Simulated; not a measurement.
# V2Cl4, r2SCAN: a self-consistent calculation at fixed positions

Program: an electronic-structure code (development build), plane waves with its own PAW datasets. The cell is a known structure type with other elements put in, at an estimated volume. It was generated, and needn't be a real material.

## Input

Lengths are in Å, energies in eV and positions fractional. Keys for the starting density, mixing and convergence are left out.

```yaml
crystal:
  lattice:
    - [5.90741322, 0.0, 0.0]
    - [0.0, 5.90741322, 0.0]
    - [0.0, 0.0, 3.88324798]
  atoms:
    - { symbol: V, position: [0.0, 0.0, 0.0], spin: 2.0 }
    - { symbol: V, position: [0.5, 0.5, 0.5], spin: 2.0 }
    - { symbol: Cl, position: [0.304, 0.304, 0.0] }
    - { symbol: Cl, position: [0.696, 0.696, 0.0] }
    - { symbol: Cl, position: [0.804, 0.196, 0.5] }
    - { symbol: Cl, position: [0.196, 0.804, 0.5] }
kpoints:
  mp_grid: { grid: [3, 3, 5], shift: [0.5, 0.5, 0.5] }
magnetization:
  spin_polarized: true
scf:
  occupations: { method: fermi_dirac }
hamiltonian:
  pseudopotentials: { kind: paw }
  xc: r2scan
basis:
  ecutwfc: 500
```

## Result

- Free energy: -10178.1211 eV per cell, -1696.3535 eV per atom (its zero depends on the PAW datasets)
- Energy extrapolated to zero smearing: -10178.1211 eV per cell
- Valence electrons: 54
- k-points at the start of the run: 9
- Spin: collinear
- Total spin moment of the cell: about 6.0 μB

Electrons near each atom are the smooth valence density's integral over a sphere (radii in Å: V 1.40, Cl 1.28). The spheres may overlap, only waves up to 11 Å⁻¹ are summed, and the values aren't ionic charges. The spin moments are the program's own, from other spheres that don't overlap.

| Atom | Electrons | Spin moment, μB |
|---|---|---|
| V 1 | 11.80 | 2.54 |
| V 2 | 11.80 | 2.54 |
| Cl 3 | 6.28 | 0.00 |
| Cl 4 | 6.28 | 0.00 |
| Cl 5 | 6.28 | 0.00 |
| Cl 6 | 6.28 | 0.00 |

Long-wave Fourier components of the smooth valence density, as the integral over the cell of the density times exp(-iG·r), in electrons:

| h k l | d, Å | Re | Im |
|---|---|---|---|
| 1 1 0 | 4.177 | 22.0 | 0.00 |
| 1 -1 0 | 4.177 | 22.0 | 0.00 |
| 0 1 1 | 3.245 | 12.3 | 0.00 |
| 0 1 -1 | 3.245 | 12.3 | 0.00 |
| 1 0 1 | 3.245 | 12.3 | 0.00 |
| 1 0 -1 | 3.245 | 12.3 | 0.00 |
| 0 2 0 | 2.954 | 5.93 | 0.00 |
| 2 0 0 | 2.954 | 5.93 | 0.00 |
| 1 1 1 | 2.844 | -11.5 | 0.00 |
| 1 1 -1 | 2.844 | -11.5 | 0.00 |
| 1 -1 1 | 2.844 | 11.5 | 0.00 |
| 1 -1 -1 | 2.844 | 11.5 | 0.00 |
| 1 2 0 | 2.642 | 6.79 | 0.00 |
| 1 -2 0 | 2.642 | -6.79 | 0.00 |

This state isn't known to be the ground state.
